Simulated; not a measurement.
# B2P2Ta2, RPBE: a self-consistent calculation at fixed positions

Program: an electronic-structure code (development build), plane waves with its own PAW datasets. The cell is a known structure type with other elements put in, then strained and with its atoms displaced. It was generated, and needn't be a real material.

## Input

Lengths are in Å, energies in eV and positions fractional. Keys for the starting density, mixing and convergence are left out.

```yaml
crystal:
  lattice:
    - [3.21572, 0.007832, -0.011099]
    - [0.007832, 3.197549, -0.010469]
    - [-0.024922, -0.023509, 7.217428]
  atoms:
    - { symbol: B, position: [0.009337, 0.029403, 0.010674] }
    - { symbol: B, position: [0.486784, 0.497092, 0.011679] }
    - { symbol: P, position: [0.443717, 0.053818, 0.59375] }
    - { symbol: P, position: [0.042432, 0.513116, 0.388324] }
    - { symbol: Ta, position: [0.493132, 0.987965, 0.25804] }
    - { symbol: Ta, position: [0.989675, 0.523132, 0.73846] }
kpoints:
  mp_grid: { grid: [6, 6, 3], shift: [0.0, 0.0, 0.0] }
magnetization:
  spin_polarized: false
scf:
  occupations: { method: methfessel_paxton, width: 0.2 }
  lower_state_search: "off"
hamiltonian:
  pseudopotentials: { kind: paw }
  xc: rpbe
basis:
  ecutwfc: 420
```

## Result

- Free energy: -21722.1022 eV per cell, -3620.3504 eV per atom (its zero depends on the PAW datasets)
- Energy extrapolated to zero smearing: -21722.1002 eV per cell
- Valence electrons: 42
- k-points at the start of the run: 56
- Spin: not polarised

Electrons near each atom are the smooth valence density's integral over a sphere (radii in Å: B 1.15, P 1.39, Ta 1.40). The spheres may overlap, only waves up to 11 Å⁻¹ are summed, and the values aren't ionic charges.

| Atom | Electrons |
|---|---|
| B 1 | 2.66 |
| B 2 | 2.66 |
| P 3 | 5.31 |
| P 4 | 5.34 |
| Ta 5 | 11.82 |
| Ta 6 | 11.53 |

Long-wave Fourier components of the smooth valence density, as its integral over the cell times exp(-iG·r), in electrons:

| h k l | d, Å | Re | Im |
|---|---|---|---|
| 0 0 1 | 7.217 | -2.82 | -0.77 |
| 0 0 2 | 3.609 | -11.1 | -0.69 |
| 1 0 0 | 3.216 | -0.02 | -1.40 |
| 0 1 0 | 3.197 | -0.02 | 0.72 |
| 1 0 -1 | 2.945 | 0.59 | -10.2 |
| 0 1 -1 | 2.930 | 0.11 | 10.7 |
| 1 0 1 | 2.930 | -0.75 | 11.5 |
| 0 1 1 | 2.916 | 0.07 | -10.6 |
| 1 0 -2 | 2.409 | -0.12 | -0.84 |
| 0 0 3 | 2.406 | 4.11 | -0.15 |
| 0 1 -2 | 2.401 | 0.45 | -0.82 |
| 1 0 2 | 2.393 | -0.15 | 0.11 |
| 0 1 2 | 2.385 | -0.26 | -1.76 |
| 1 1 0 | 2.273 | -8.78 | -0.03 |

This state isn't known to be the ground state.
